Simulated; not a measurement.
# GeMnRh2, HSE06: a self-consistent calculation at fixed positions

Program: an electronic-structure code (development build), plane waves with its own PAW datasets. The cell is a known structure type with other elements put in, then strained and with its atoms displaced. It was generated, and needn't be a real material.

## Input

Lengths are in Å, energies in eV and positions fractional. Keys for the starting density, mixing and convergence are left out.

```yaml
crystal:
  lattice:
    - [0.002671, 3.021611, 3.016618]
    - [3.016124, 0.003854, 3.015435]
    - [3.021039, 3.025344, -0.001062]
  atoms:
    - { symbol: Ge, position: [0.503964, 0.49757, 0.47916] }
    - { symbol: Mn, position: [0.037357, 0.961473, 0.959351], spin: 4.5 }
    - { symbol: Rh, position: [0.266266, 0.248507, 0.200654], spin: 1.0 }
    - { symbol: Rh, position: [0.818657, 0.716913, 0.796436], spin: 1.0 }
kpoints:
  mp_grid: { grid: [3, 3, 3], shift: [0, 0, 0] }
magnetization:
  spin_polarized: true
scf:
  occupations: { method: fermi_dirac }
hamiltonian:
  pseudopotentials: { kind: paw }
  xc: hse06
basis:
  ecutwfc: 420
```

## Result

The hybrid ran on the mesh above. Its free energy and density were then corrected to a 5×5×5 mesh, by adding the change that a PBE run showed between the two meshes.

- Free energy: -21004.9549 eV per cell, -5251.2387 eV per atom (its zero depends on the PAW datasets)
- Valence electrons: 63
- k-points at the start of the run: 14
- Spin: collinear
- Total spin moment of the cell: about 4.5 μB

Electrons near each atom are the smooth valence density's integral over a sphere (radii in Å: Ge 1.40, Mn 1.40, Rh 1.40). The spheres may overlap, only waves up to 11 Å⁻¹ are summed, and the values aren't ionic charges. The spin moments are the program's own, from other spheres that don't overlap.

| Atom | Electrons | Spin moment, μB |
|---|---|---|
| Ge 1 | 13.32 | -0.03 |
| Mn 2 | 14.73 | 3.78 |
| Rh 3 | 16.64 | 0.25 |
| Rh 4 | 16.74 | 0.23 |

Long-wave Fourier components of the smooth valence density, as the integral over the cell of the density times exp(-iG·r), in electrons:

| h k l | d, Å | Re | Im |
|---|---|---|---|
| 0 0 1 | 3.489 | 7.75 | 1.55 |
| 1 1 1 | 3.487 | -8.07 | 2.97 |
| 1 0 0 | 3.483 | 4.36 | -3.41 |
| 0 1 0 | 3.482 | -1.89 | 2.28 |
| 1 0 1 | 3.022 | 1.35 | 6.22 |
| 0 1 1 | 3.017 | -2.34 | 3.91 |
| 1 1 0 | 3.017 | -1.24 | 3.42 |
| 1 1 2 | 2.138 | 25.8 | 4.28 |
| 2 1 1 | 2.135 | 27.2 | -4.15 |
| 0 1 -1 | 2.135 | 29.1 | 0.36 |
| 1 0 -1 | 2.134 | 28.6 | -8.93 |
| 1 2 1 | 2.132 | 28.7 | 4.33 |
| 1 -1 0 | 2.132 | 28.0 | -9.20 |
| 1 0 2 | 1.823 | -7.67 | 2.22 |

This state isn't known to be the ground state. The atoms' spin moments are those before the correction to the finer mesh.
